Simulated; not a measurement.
# Ho2Pt2SiC, a composed functional +U: a self-consistent calculation at fixed positions

Program: an electronic-structure code (development build), plane waves with its own PAW datasets. The cell is a known structure type with other elements put in, then strained and with its atoms displaced. It was generated, and needn't be a real material.

## Input

Lengths are in Å, energies in eV and positions fractional. Keys for the starting density, mixing and convergence are left out.

```yaml
crystal:
  lattice:
    - [-2.012476, 3.039312, 4.553194]
    - [3.982102, 0.009006, -0.025199]
    - [2.026216, 3.101757, -4.589495]
  atoms:
    - { symbol: Ho, position: [0.31209, 0.822413, 0.682164] }
    - { symbol: Ho, position: [0.690538, 0.186801, 0.31443] }
    - { symbol: Pt, position: [0.80188, 0.492614, 0.807528] }
    - { symbol: Pt, position: [0.198675, 0.505722, 0.19719] }
    - { symbol: Si, position: [0.011651, 0.023596, 0.999508] }
    - { symbol: C, position: [0.497785, 0.493884, 0.502929] }
kpoints:
  mp_grid: { grid: [4, 5, 4], shift: [0.5, 0.5, 0.5] }
magnetization:
  spin_polarized: false
scf:
  occupations: { method: methfessel_paxton, width: 0.2828 }
hamiltonian:
  pseudopotentials: { kind: paw }
  xc: { exchange: rpbe, correlation: pbe }
  hubbard:
    projectors: all-electron-ortho-atomic
    sites: [{ species: C, l: p, u_eff: 4.1 }]
total_charge: -1
basis:
  ecutwfc: 420
```

## Result

- Free energy: -48604.9574 eV per cell, -8100.8262 eV per atom (its zero depends on the PAW datasets)
- Energy extrapolated to zero smearing: -48604.8387 eV per cell
- Valence electrons: 87
- k-points at the start of the run: 40
- Spin: not polarised

Electrons near each atom are the smooth valence density's integral over a sphere (radii in Å: Ho 1.40, Pt 1.40, Si 1.40, C 1.06). The spheres may overlap, only waves up to 11 Å⁻¹ are summed, and the values aren't ionic charges.

| Atom | Electrons |
|---|---|
| Ho 1 | 19.07 |
| Ho 2 | 19.06 |
| Pt 3 | 17.81 |
| Pt 4 | 17.85 |
| Si 5 | 4.20 |
| C 6 | 4.23 |

Eigenvalues of the Hubbard occupation matrices (for one spin):

- C 6 2p: 0.54 0.59 0.63

Long-wave Fourier components of the smooth valence density, as its integral over the cell times exp(-iG·r), in electrons:

| h k l | d, Å | Re | Im |
|---|---|---|---|
| 0 0 1 | 5.121 | -4.78 | -0.22 |
| 1 0 0 | 5.066 | -4.33 | -0.15 |
| 1 0 -1 | 4.558 | 10.6 | 0.75 |
| 1 -1 -1 | 3.666 | -15.4 | 0.05 |
| 0 1 0 | 3.632 | -13.8 | -0.90 |
| 0 1 1 | 3.348 | -32.3 | 0.43 |
| 1 -1 0 | 3.334 | -33.5 | -0.50 |
| 1 0 1 | 3.070 | 13.9 | 0.26 |
| 1 0 -2 | 2.736 | 29.6 | -0.68 |
| 1 -1 -2 | 2.720 | 14.5 | -0.07 |
| 2 0 -1 | 2.711 | 27.8 | -0.77 |
| 2 -1 -1 | 2.696 | 14.7 | 0.01 |
| 0 1 -1 | 2.686 | 12.2 | -0.82 |
| 1 1 0 | 2.677 | 14.7 | -0.73 |

This state isn't known to be the ground state.
